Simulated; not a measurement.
# Ba3NiTa2O9F, a composed functional: a self-consistent calculation at fixed positions

Program: an electronic-structure code (development build), plane waves with its own PAW datasets. The cell is a crystal's, with a point defect. It was generated, and needn't be a real material.

## Input

Lengths are in Å, energies in eV and positions fractional. Keys for the starting density, mixing and convergence are left out.

```yaml
crystal:
  lattice:
    - [5.694935, 0.058177, -0.153186]
    - [-2.79708, 5.13892, 0.207972]
    - [-0.188312, 0.186489, 7.047404]
  atoms:
    - { symbol: Ba, position: [0.329798, 0.654191, 0.669949] }
    - { symbol: Ba, position: [0.654594, 0.330837, 0.334046] }
    - { symbol: Ba, position: [0.986296, 0.007015, 0.012655] }
    - { symbol: Ni, position: [0.987297, 0.005568, 0.500494] }
    - { symbol: Ta, position: [0.324773, 0.666647, 0.180059] }
    - { symbol: Ta, position: [0.68091, 0.334225, 0.822419] }
    - { symbol: O, position: [0.497688, 0.992574, 0.001429] }
    - { symbol: O, position: [0.001536, 0.517513, 0.997237] }
    - { symbol: O, position: [0.507041, 0.491929, 0.992325] }
    - { symbol: O, position: [0.15155, 0.320659, 0.325892] }
    - { symbol: O, position: [0.665951, 0.826036, 0.314417] }
    - { symbol: O, position: [0.165912, 0.834847, 0.326979] }
    - { symbol: O, position: [0.330641, 0.147011, 0.654477] }
    - { symbol: O, position: [0.834587, 0.65956, 0.677418] }
    - { symbol: O, position: [0.841036, 0.17025, 0.684192] }
    - { symbol: F, position: [0.273627, 0.318663, 0.428687] }
kpoints:
  mp_grid: { grid: [4, 4, 3], shift: [0.0, 0.0, 0.5] }
magnetization:
  spin_polarized: false
scf:
  occupations: { method: cold, width: 0.1245 }
  lower_state_search: "off"
hamiltonian:
  pseudopotentials: { kind: paw }
  xc: { exchange: r2scan, correlation: pbe }
total_charge: 1
basis:
  ecutwfc: 500
```

## Result

- Free energy: -49562.2094 eV per cell, -3097.6381 eV per atom (its zero depends on the PAW datasets)
- Energy extrapolated to zero smearing: -49562.1986 eV per cell
- Valence electrons: 134
- k-points at the start of the run: 26
- Spin: not polarised

Electrons near each atom are the smooth valence density's integral over a sphere (radii in Å: Ba 1.40, Ni 1.38, Ta 1.40, O 0.95, F 0.96). The spheres may overlap, only waves up to 11 Å⁻¹ are summed, and the values aren't ionic charges.

| Atom | Electrons |
|---|---|
| Ba 1 | 7.38 |
| Ba 2 | 7.43 |
| Ba 3 | 7.39 |
| Ni 4 | 17.90 |
| Ta 5 | 11.59 |
| Ta 6 | 11.60 |
| O 7 | 5.76 |
| O 8 | 5.79 |
| O 9 | 5.72 |
| O 10 | 7.68 |
| O 11 | 5.74 |
| O 12 | 5.71 |
| O 13 | 5.72 |
| O 14 | 5.74 |
| O 15 | 5.76 |
| F 16 | 8.33 |

Long-wave Fourier components of the smooth valence density, as its integral over the cell times exp(-iG·r), in electrons:

| h k l | d, Å | Re | Im |
|---|---|---|---|
| 0 0 1 | 7.033 | -11.5 | -3.15 |
| 0 1 0 | 5.162 | 3.91 | -5.97 |
| 1 0 0 | 5.029 | 6.92 | -4.15 |
| 1 -1 0 | 4.936 | 11.2 | 2.89 |
| 0 1 1 | 4.270 | -5.39 | 5.88 |
| 1 -1 -1 | 4.185 | -37.1 | 1.74 |
| 1 0 -1 | 4.135 | -0.94 | 4.98 |
| 0 1 -1 | 4.060 | -27.3 | 6.61 |
| 1 0 1 | 4.048 | -33.0 | 6.61 |
| 1 -1 1 | 3.909 | -10.9 | -5.50 |
| 0 0 2 | 3.516 | 5.95 | 3.58 |
| 0 1 2 | 2.980 | 25.1 | -7.51 |
| 1 1 0 | 2.974 | 18.5 | 2.06 |
| 1 -1 -2 | 2.967 | 13.6 | -2.85 |

This state isn't known to be the ground state.
